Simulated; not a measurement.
# Be2CO2H2Na2, a composed functional: a self-consistent calculation at fixed positions

Program: an electronic-structure code (development build), plane waves with its own PAW datasets. The cell is a stack of two films. It was generated, and needn't be a real material.

## Input

Lengths are in Å, energies in eV and positions fractional. Keys for the starting density, mixing and convergence are left out.

```yaml
crystal:
  lattice:
    - [3.311781, 0.090849, 0.025523]
    - [0.092267, 3.164347, -0.026516]
    - [0.070818, -0.07244, 8.879567]
  atoms:
    - { symbol: Be, position: [0.578099, 0.12473, 0.179047] }
    - { symbol: Be, position: [0.04259, 0.603264, 0.168134] }
    - { symbol: C, position: [0.063319, 0.116293, 0.062899] }
    - { symbol: O, position: [0.272819, 0.83505, 0.434475] }
    - { symbol: O, position: [0.166208, 0.340011, 0.800816] }
    - { symbol: H, position: [0.269322, 0.854166, 0.539652] }
    - { symbol: H, position: [0.214077, 0.374456, 0.708454] }
    - { symbol: Na, position: [0.738636, 0.890927, 0.85309] }
    - { symbol: Na, position: [0.838629, 0.344761, 0.387965] }
kpoints:
  mp_grid: { grid: [5, 6, 2], shift: [0.0, 0.5, 0.0] }
magnetization:
  spin_polarized: false
scf:
  occupations: { method: fermi_dirac, width: 0.1118 }
  lower_state_search: "off"
hamiltonian:
  pseudopotentials: { kind: paw }
  xc: { exchange: { pbe: 0.32, slater: 0.68 }, correlation: vwn5 }
basis:
  ecutwfc: 420
```

## Result

- Free energy: -4534.1449 eV per cell, -503.7939 eV per atom (its zero depends on the PAW datasets)
- Energy extrapolated to zero smearing: -4534.1112 eV per cell
- Valence electrons: 40
- k-points at the start of the run: 30
- Spin: not polarised

Electrons near each atom are the smooth valence density's integral over a sphere (radii in Å: Be 1.31, C 1.06, O 0.95, H 0.66, Na 1.40). The spheres may overlap, only waves up to 11 Å⁻¹ are summed, and the values aren't ionic charges.

| Atom | Electrons |
|---|---|
| Be 1 | 2.12 |
| Be 2 | 2.40 |
| C 3 | 3.60 |
| O 4 | 5.85 |
| O 5 | 5.93 |
| H 6 | 1.14 |
| H 7 | 1.46 |
| Na 8 | 8.63 |
| Na 9 | 8.74 |

Long-wave Fourier components of the smooth valence density, as its integral over the cell times exp(-iG·r), in electrons:

| h k l | d, Å | Re | Im |
|---|---|---|---|
| 0 0 1 | 8.878 | -0.83 | 1.16 |
| 0 0 2 | 4.439 | -0.54 | 17.3 |
| 1 0 0 | 3.307 | 7.55 | 1.86 |
| 0 1 0 | 3.160 | 3.05 | -2.97 |
| 1 0 1 | 3.116 | 1.28 | 1.46 |
| 1 0 -1 | 3.083 | -0.24 | 3.60 |
| 0 1 -1 | 2.994 | 6.52 | -2.13 |
| 0 1 1 | 2.961 | 2.23 | 2.57 |
| 0 0 3 | 2.959 | -8.49 | -12.6 |
| 1 0 2 | 2.673 | -7.47 | 0.80 |
| 1 0 -2 | 2.631 | 6.72 | -3.53 |
| 0 1 -2 | 2.596 | 3.03 | 2.64 |
| 0 1 2 | 2.554 | 2.52 | 3.53 |
| 1 1 0 | 2.353 | -2.01 | -4.45 |

This state isn't known to be the ground state.
